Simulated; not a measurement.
# B4Pd2Cl2, PBE: a self-consistent calculation at fixed positions

Program: an electronic-structure code (development build), plane waves with its own PAW datasets. The cell is a known structure type with other elements put in, at an estimated volume. It was generated, and needn't be a real material.

## Input

Lengths are in Å, energies in eV and positions fractional. Keys for the starting density, mixing and convergence are left out.

```yaml
crystal:
  lattice:
    - [3.14067374, 0.0, 0.0]
    - [1.57033687, -4.63561848, 0.0]
    - [0.0, 0.0, -6.85401228]
  atoms:
    - { symbol: B, position: [0.61077, 0.77846, 0.94839] }
    - { symbol: B, position: [0.38923, 0.22154, 0.44839] }
    - { symbol: B, position: [0.38923, 0.22154, 0.05161] }
    - { symbol: B, position: [0.61077, 0.77846, 0.55161] }
    - { symbol: Pd, position: [0.08659, 0.82682, 0.75], spin: 1, spin_axis: [0.44161, -0.19551, 0.87564] }
    - { symbol: Pd, position: [0.91341, 0.17318, 0.25], spin: 1, spin_axis: [-0.12114, -0.26822, 0.95571] }
    - { symbol: Cl, position: [0.8391, 0.3218, 0.75] }
    - { symbol: Cl, position: [0.1609, 0.6782, 0.25] }
kpoints:
  mp_grid: { grid: [6, 4, 3], shift: [0.0, 0.5, 0.0] }
magnetization:
  noncollinear: true
  spin_orbit: false
scf:
  occupations: { method: gaussian, width: 0.1517 }
hamiltonian:
  pseudopotentials: { kind: paw }
  xc: pbe
basis:
  ecutwfc: 420
```

## Result

- Free energy: -16717.0800 eV per cell, -2089.6350 eV per atom (its zero depends on the PAW datasets)
- Energy extrapolated to zero smearing: -16717.0589 eV per cell
- Valence electrons: 62
- k-points at the start of the run: 24
- Spin: spinor wavefunctions, with every site's spin moment under 0.01 μB

Electrons near each atom are the smooth valence density's integral over a sphere (radii in Å: B 1.15, Pd 1.40, Cl 1.28). The spheres may overlap, only waves up to 11 Å⁻¹ are summed, and the values aren't ionic charges.

| Atom | Electrons |
|---|---|
| B 1 | 2.56 |
| B 2 | 2.56 |
| B 3 | 2.56 |
| B 4 | 2.56 |
| Pd 5 | 17.83 |
| Pd 6 | 17.83 |
| Cl 7 | 6.29 |
| Cl 8 | 6.29 |

Long-wave Fourier components of the smooth valence density, as its integral over the cell times exp(-iG·r), in electrons:

| h k l | d, Å | Re | Im |
|---|---|---|---|
| 0 1 0 | 4.636 | 10.8 | 0.00 |
| 0 1 1 | 3.840 | -18.2 | 0.00 |
| 0 1 -1 | 3.840 | 18.2 | 0.00 |
| 0 0 2 | 3.427 | -28.6 | 0.00 |
| 1 0 0 | 2.975 | 19.5 | 0.00 |
| 1 1 0 | 2.975 | 19.5 | 0.00 |
| 0 1 2 | 2.756 | -6.61 | 0.00 |
| 0 1 -2 | 2.756 | -6.61 | 0.00 |
| 1 0 1 | 2.729 | 5.14 | 0.00 |
| 1 0 -1 | 2.729 | -5.14 | 0.00 |
| 1 1 1 | 2.729 | -5.14 | 0.00 |
| 1 1 -1 | 2.729 | 5.14 | 0.00 |
| 0 2 0 | 2.318 | -15.6 | 0.00 |
| 1 0 2 | 2.246 | -18.3 | 0.00 |

This state isn't known to be the ground state.
